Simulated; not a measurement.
# Sb2TeO2, HSE06 with spin-orbit coupling: a self-consistent calculation at fixed positions

Program: an electronic-structure code (development build), plane waves with its own PAW datasets. The cell is a known structure type with other elements put in, then strained and with its atoms displaced. It was generated, and needn't be a real material.

## Input

Lengths are in Å, energies in eV and positions fractional. Keys for the starting density, mixing and convergence are left out.

```yaml
crystal:
  lattice:
    - [1.855231, 3.218453, -0.009066]
    - [-1.871602, 3.227905, -0.001958]
    - [-0.011537, -2.164005, 8.91668]
  atoms:
    - { symbol: Sb, position: [0.422107, 0.370475, 0.168993] }
    - { symbol: Sb, position: [0.597594, 0.604933, 0.796646] }
    - { symbol: Te, position: [0.204393, 0.24011, 0.630168] }
    - { symbol: O, position: [0.811745, 0.756579, 0.327531] }
    - { symbol: O, position: [0.997168, 0.010385, 0.995458] }
kpoints:
  mp_grid: { grid: [3, 3, 1], shift: [0, 0, 0] }
magnetization:
  noncollinear: true
  spin_orbit: true
scf:
  occupations: { method: fermi_dirac, width: 0.1487 }
hamiltonian:
  pseudopotentials: { kind: paw_fr }
  xc: hse06
basis:
  ecutwfc: 420
```

## Result

The hybrid ran on the mesh above. Its free energy and density were then corrected to a 6×6×2 mesh, by adding the change that a PBE run showed between the two meshes.

- Free energy: -21084.0541 eV per cell, -4216.8108 eV per atom (its zero depends on the PAW datasets)
- Valence electrons: 58
- k-points at the start of the run: 5
- Spin: spinor wavefunctions, with every site's spin moment under 0.01 μB

Electrons near each atom are the smooth valence density's integral over a sphere (radii in Å: Sb 1.40, Te 1.40, O 0.95). The spheres may overlap, only waves up to 11 Å⁻¹ are summed, and the values aren't ionic charges.

| Atom | Electrons |
|---|---|
| Sb 1 | 12.53 |
| Sb 2 | 13.22 |
| Te 3 | 14.35 |
| O 4 | 5.42 |
| O 5 | 5.47 |

Long-wave Fourier components of the smooth valence density, as its integral over the cell times exp(-iG·r), in electrons:

| h k l | d, Å | Re | Im |
|---|---|---|---|
| 0 0 1 | 8.913 | 3.70 | 6.96 |
| 0 0 2 | 4.457 | -13.7 | -10.5 |
| 0 1 0 | 3.211 | -8.19 | -6.47 |
| 1 1 -1 | 3.201 | -5.44 | 5.34 |
| 1 0 0 | 3.194 | -6.44 | -4.05 |
| 0 1 -1 | 3.142 | -1.14 | 3.75 |
| 1 0 -1 | 3.133 | -6.00 | 3.58 |
| 1 1 0 | 3.131 | -3.72 | -1.70 |
| 0 0 3 | 2.971 | 0.74 | 1.47 |
| 0 1 1 | 2.913 | -0.81 | 1.35 |
| 1 1 -2 | 2.907 | -3.00 | -3.46 |
| 1 0 1 | 2.895 | -2.07 | 3.97 |
| 0 1 -2 | 2.765 | 32.5 | -4.22 |
| 1 0 -2 | 2.764 | 30.1 | -5.02 |

This state isn't known to be the ground state.
